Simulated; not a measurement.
# RbAg2S4Sb, LDA: a self-consistent calculation at fixed positions

Program: an electronic-structure code (development build), plane waves with its own PAW datasets. The cell is a crystal's, with a point defect. It was generated, and needn't be a real material. It carries a charge of +1 e.

## Input

Lengths are in Å, energies in eV and positions fractional. Keys for the starting density, mixing and convergence are left out.

```yaml
crystal:
  lattice:
    - [-3.525152, 3.434864, 4.182118]
    - [3.487275, -3.579975, 4.269629]
    - [3.430584, 3.485407, -4.300539]
  atoms:
    - { symbol: Rb, position: [0.960663, 0.970045, 0.947849] }
    - { symbol: Ag, position: [0.720047, 0.253099, 0.503463] }
    - { symbol: Ag, position: [0.230871, 0.720223, 0.469444] }
    - { symbol: S, position: [0.839431, 0.44419, 0.980233] }
    - { symbol: S, position: [0.541827, 0.52743, 0.396053] }
    - { symbol: S, position: [0.420145, 0.849085, 0.988242] }
    - { symbol: S, position: [0.152427, 0.137295, 0.599031] }
    - { symbol: Sb, position: [0.507796, 0.490154, 0.963998] }
kpoints:
  mp_grid: { grid: [4, 4, 4], shift: [0.5, 0.5, 0.5] }
magnetization:
  spin_polarized: false
scf:
  occupations: { method: fermi_dirac, width: 0.0652 }
  lower_state_search: "off"
hamiltonian:
  pseudopotentials: { kind: paw }
  xc: lda
total_charge: 1
basis:
  ecutwfc: 420
```

## Result

- Free energy: -27909.0049 eV per cell, -3488.6256 eV per atom (its zero depends on the PAW datasets)
- Energy extrapolated to zero smearing: -27908.9716 eV per cell
- Valence electrons: 85
- k-points at the start of the run: 32
- Spin: not polarised

Electrons near each atom are the smooth valence density's integral over a sphere (radii in Å: Rb 1.40, Ag 1.40, S 1.32, Sb 1.40). The spheres may overlap, only waves up to 11 Å⁻¹ are summed, and the values aren't ionic charges.

| Atom | Electrons |
|---|---|
| Rb 1 | 7.46 |
| Ag 2 | 17.93 |
| Ag 3 | 17.87 |
| S 4 | 5.44 |
| S 5 | 5.14 |
| S 6 | 5.11 |
| S 7 | 5.26 |
| Sb 8 | 13.34 |

Long-wave Fourier components of the smooth valence density, as the integral over the cell of the density times exp(-iG·r), in electrons:

| h k l | d, Å | Re | Im |
|---|---|---|---|
| 0 1 -1 | 5.444 | -8.28 | 1.25 |
| 1 0 -1 | 5.377 | -3.14 | 2.57 |
| 0 1 0 | 5.326 | -12.0 | -0.34 |
| 1 0 0 | 5.263 | -10.0 | 1.13 |
| 1 -1 0 | 4.959 | -12.2 | -4.79 |
| 0 0 1 | 4.824 | -12.5 | 2.74 |
| 1 1 -1 | 4.224 | -18.7 | -6.62 |
| 1 -1 -1 | 3.458 | 30.0 | -4.40 |
| 1 -1 1 | 3.458 | 31.1 | 6.56 |
| 0 2 -1 | 3.244 | 39.0 | 11.0 |
| 1 1 -2 | 3.227 | 38.8 | -13.0 |
| 2 0 -1 | 3.188 | 37.2 | 13.9 |
| 1 1 0 | 3.130 | 39.0 | -1.23 |
| 1 -2 1 | 2.959 | -6.94 | 5.12 |

This state isn't known to be the ground state.
